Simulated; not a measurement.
# Li2Ge2Ba, PBE: a self-consistent calculation at fixed positions

Program: an electronic-structure code (development build), plane waves with its own PAW datasets. The cell is a known structure type with other elements put in, then strained and with its atoms displaced. It was generated, and needn't be a real material.

## Input

Lengths are in Å, energies in eV and positions fractional. Keys for the starting density, mixing and convergence are left out.

```yaml
crystal:
  lattice:
    - [-0.009601, 4.511461, 0.001718]
    - [4.513693, -0.009601, -0.007532]
    - [2.261182, 2.248846, -5.476664]
  atoms:
    - { symbol: Li, position: [0.754087, 0.241539, 0.510181] }
    - { symbol: Li, position: [0.264067, 0.740016, 0.481655] }
    - { symbol: Ge, position: [0.379088, 0.385487, 0.219851] }
    - { symbol: Ge, position: [0.614046, 0.62309, 0.758628] }
    - { symbol: Ba, position: [0.984651, 0.985856, 0.011581] }
kpoints:
  mp_grid: { grid: [4, 4, 4], shift: [0.5, 0.0, 0.5] }
magnetization:
  spin_polarized: false
scf:
  occupations: { method: gaussian, width: 0.0156 }
  lower_state_search: "off"
hamiltonian:
  pseudopotentials: { kind: paw }
  xc: pbe
basis:
  ecutwfc: 420
```

## Result

- Free energy: -14950.9670 eV per cell, -2990.1934 eV per atom (its zero depends on the PAW datasets)
- Energy extrapolated to zero smearing: -14950.9665 eV per cell
- Valence electrons: 44
- k-points at the start of the run: 32
- Spin: not polarised

Electrons near each atom are the smooth valence density's integral over a sphere (radii in Å: Li 1.40, Ge 1.40, Ba 1.40). The spheres may overlap, only waves up to 11 Å⁻¹ are summed, and the values aren't ionic charges.

| Atom | Electrons |
|---|---|
| Li 1 | 2.76 |
| Li 2 | 2.75 |
| Ge 3 | 12.89 |
| Ge 4 | 12.87 |
| Ba 5 | 7.37 |

Long-wave Fourier components of the smooth valence density, as its integral over the cell times exp(-iG·r), in electrons:

| h k l | d, Å | Re | Im |
|---|---|---|---|
| 0 0 1 | 5.474 | 4.99 | -0.44 |
| 0 1 1 | 4.178 | -11.5 | -0.58 |
| 1 0 0 | 4.172 | -11.5 | 0.17 |
| 1 0 1 | 4.170 | -12.0 | -1.40 |
| 0 1 0 | 4.168 | -11.3 | 0.93 |
| 1 -1 0 | 3.198 | 19.9 | 1.44 |
| 1 1 1 | 3.184 | 19.8 | 1.55 |
| 0 1 2 | 2.842 | 12.7 | 0.86 |
| 1 0 -1 | 2.838 | 14.3 | -0.01 |
| 1 0 2 | 2.836 | 13.9 | 1.50 |
| 0 1 -1 | 2.833 | 13.6 | -0.56 |
| 1 -1 -1 | 2.764 | 8.74 | -0.30 |
| 1 -1 1 | 2.758 | 8.47 | -0.26 |
| 1 1 2 | 2.755 | 9.21 | 0.67 |

This state isn't known to be the ground state.
